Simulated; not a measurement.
# Mg2Br4, r2SCAN: a self-consistent calculation at fixed positions

Program: an electronic-structure code (development build), plane waves with its own PAW datasets. The cell is a slab in vacuum. It was generated, and needn't be a real material.

## Input

Lengths are in Å, energies in eV and positions fractional. Keys for the starting density, mixing and convergence are left out.

```yaml
crystal:
  lattice:
    - [3.82536, 0.0, 0.0]
    - [2.067557, -6.983687, 0.0]
    - [0.0, 0.0, 13.021597]
  atoms:
    - { symbol: Mg, position: [0.288627, 0.056168, 0.109629] }
    - { symbol: Mg, position: [0.567037, 0.339361, 0.310236] }
    - { symbol: Br, position: [0.767997, 0.865393, 0.099477] }
    - { symbol: Br, position: [0.33664, 0.064716, 0.316824] }
    - { symbol: Br, position: [0.567345, 0.369851, 0.09553] }
    - { symbol: Br, position: [0.885742, 0.596834, 0.399815] }
kpoints:
  mp_grid: { grid: [5, 3, 1], shift: [0.5, 0.0, 0.0] }
magnetization:
  spin_polarized: false
scf:
  occupations: { method: fermi_dirac, width: 0.0425 }
  lower_state_search: "off"
hamiltonian:
  pseudopotentials: { kind: paw }
  xc: r2scan
basis:
  ecutwfc: 500
```

## Result

- Free energy: -15031.1835 eV per cell, -2505.1973 eV per atom (its zero depends on the PAW datasets)
- Energy extrapolated to zero smearing: -15031.1835 eV per cell
- Valence electrons: 48
- k-points at the start of the run: 8
- Spin: not polarised

Electrons near each atom are the smooth valence density's integral over a sphere (radii in Å: Mg 1.40, Br 1.40). The spheres may overlap, only waves up to 11 Å⁻¹ are summed, and the values aren't ionic charges.

| Atom | Electrons |
|---|---|
| Mg 1 | 9.43 |
| Mg 2 | 8.74 |
| Br 3 | 6.38 |
| Br 4 | 6.16 |
| Br 5 | 6.09 |
| Br 6 | 6.05 |

Long-wave Fourier components of the smooth valence density, as its integral over the cell times exp(-iG·r), in electrons:

| h k l | d, Å | Re | Im |
|---|---|---|---|
| 0 0 1 | 13.022 | 6.60 | -32.9 |
| 0 1 0 | 6.984 | 3.95 | -9.39 |
| 0 0 2 | 6.511 | -2.89 | -3.75 |
| 0 1 1 | 6.154 | 0.83 | -4.28 |
| 0 1 -1 | 6.154 | 18.4 | 1.60 |
| 0 1 2 | 4.762 | 0.87 | -4.54 |
| 0 1 -2 | 4.762 | -0.74 | 17.8 |
| 0 0 3 | 4.340 | 6.81 | -15.6 |
| 1 1 0 | 3.710 | -4.33 | -0.21 |
| 0 1 3 | 3.687 | -1.89 | -9.19 |
| 0 1 -3 | 3.687 | -7.91 | -1.80 |
| 1 0 0 | 3.668 | -11.0 | 0.60 |
| 1 1 1 | 3.568 | -0.28 | 0.13 |
| 1 1 -1 | 3.568 | -0.66 | -3.03 |

This state isn't known to be the ground state.
